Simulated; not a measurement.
# Tb2P2O8, r2SCAN: a self-consistent calculation at fixed positions

Program: an electronic-structure code (development build), plane waves with its own PAW datasets. The cell is a known structure type with other elements put in, at an estimated volume. It was generated, and needn't be a real material.

## Input

Lengths are in Å, energies in eV and positions fractional. Keys for the starting density, mixing and convergence are left out.

```yaml
crystal:
  lattice:
    - [-3.45468527, 3.45468527, 3.04321316]
    - [3.45468527, -3.45468527, 3.04321316]
    - [3.45468527, 3.45468527, -3.04321316]
  atoms:
    - { symbol: Tb, position: [0.875, 0.125, 0.75] }
    - { symbol: Tb, position: [0.125, 0.875, 0.25] }
    - { symbol: P, position: [0.625, 0.375, 0.25] }
    - { symbol: P, position: [0.375, 0.625, 0.75] }
    - { symbol: O, position: [0.6376, 0.2071, 0.4305] }
    - { symbol: O, position: [0.2071, 0.2766, 0.5695] }
    - { symbol: O, position: [0.2766, 0.2071, 0.0695] }
    - { symbol: O, position: [0.2071, 0.6376, 0.9305] }
    - { symbol: O, position: [0.3624, 0.7929, 0.5695] }
    - { symbol: O, position: [0.7929, 0.3624, 0.0695] }
    - { symbol: O, position: [0.7234, 0.7929, 0.9305] }
    - { symbol: O, position: [0.7929, 0.7234, 0.4305] }
kpoints:
  mp_grid: { grid: [4, 4, 4], shift: [0.0, 0.0, 0.0] }
magnetization:
  spin_polarized: false
scf:
  occupations: { method: gaussian, width: 0.1591 }
  lower_state_search: standard
hamiltonian:
  pseudopotentials: { kind: paw }
  xc: r2scan
basis:
  ecutwfc: 500
```

## Result

- Free energy: -25985.9557 eV per cell, -2165.4963 eV per atom (its zero depends on the PAW datasets)
- Energy extrapolated to zero smearing: -25985.9557 eV per cell
- Valence electrons: 96
- k-points at the start of the run: 36 (the crystal's symmetry wasn't imposed)
- Spin: not polarised

Electrons near each atom are the smooth valence density's integral over a sphere (radii in Å: Tb 1.40, P 1.39, O 0.95). The spheres may overlap, only waves up to 11 Å⁻¹ are summed, and the values aren't ionic charges.

| Atom | Electrons |
|---|---|
| Tb 1 | 16.85 |
| Tb 2 | 16.85 |
| P 3 | 8.32 |
| P 4 | 8.32 |
| O 5 | 5.88 |
| O 6 | 5.88 |
| O 7 | 5.88 |
| O 8 | 5.88 |
| O 9 | 5.89 |
| O 10 | 5.88 |
| O 11 | 5.88 |
| O 12 | 5.88 |

Long-wave Fourier components of the smooth valence density, as its integral over the cell times exp(-iG·r), in electrons:

| h k l | d, Å | Re | Im |
|---|---|---|---|
| 0 1 0 | 4.567 | 13.7 | 0.00 |
| 0 1 -1 | 4.567 | -13.7 | 0.02 |
| 1 0 0 | 4.567 | 13.7 | 0.02 |
| 1 0 -1 | 4.567 | 13.7 | 0.00 |
| 1 -1 1 | 3.455 | -36.2 | -0.05 |
| 1 -1 -1 | 3.455 | 36.2 | 0.00 |
| 1 1 -1 | 3.043 | -0.02 | 0.00 |
| 0 1 1 | 2.755 | 3.73 | 0.02 |
| 0 1 -2 | 2.755 | -3.72 | 0.03 |
| 1 0 1 | 2.755 | -3.72 | -0.03 |
| 1 0 -2 | 2.755 | -3.73 | 0.02 |
| 1 -2 0 | 2.755 | -3.73 | -0.02 |
| 1 -2 1 | 2.755 | -3.72 | -0.03 |
| 2 -1 0 | 2.755 | -3.72 | -0.03 |

This state isn't known to be the ground state.
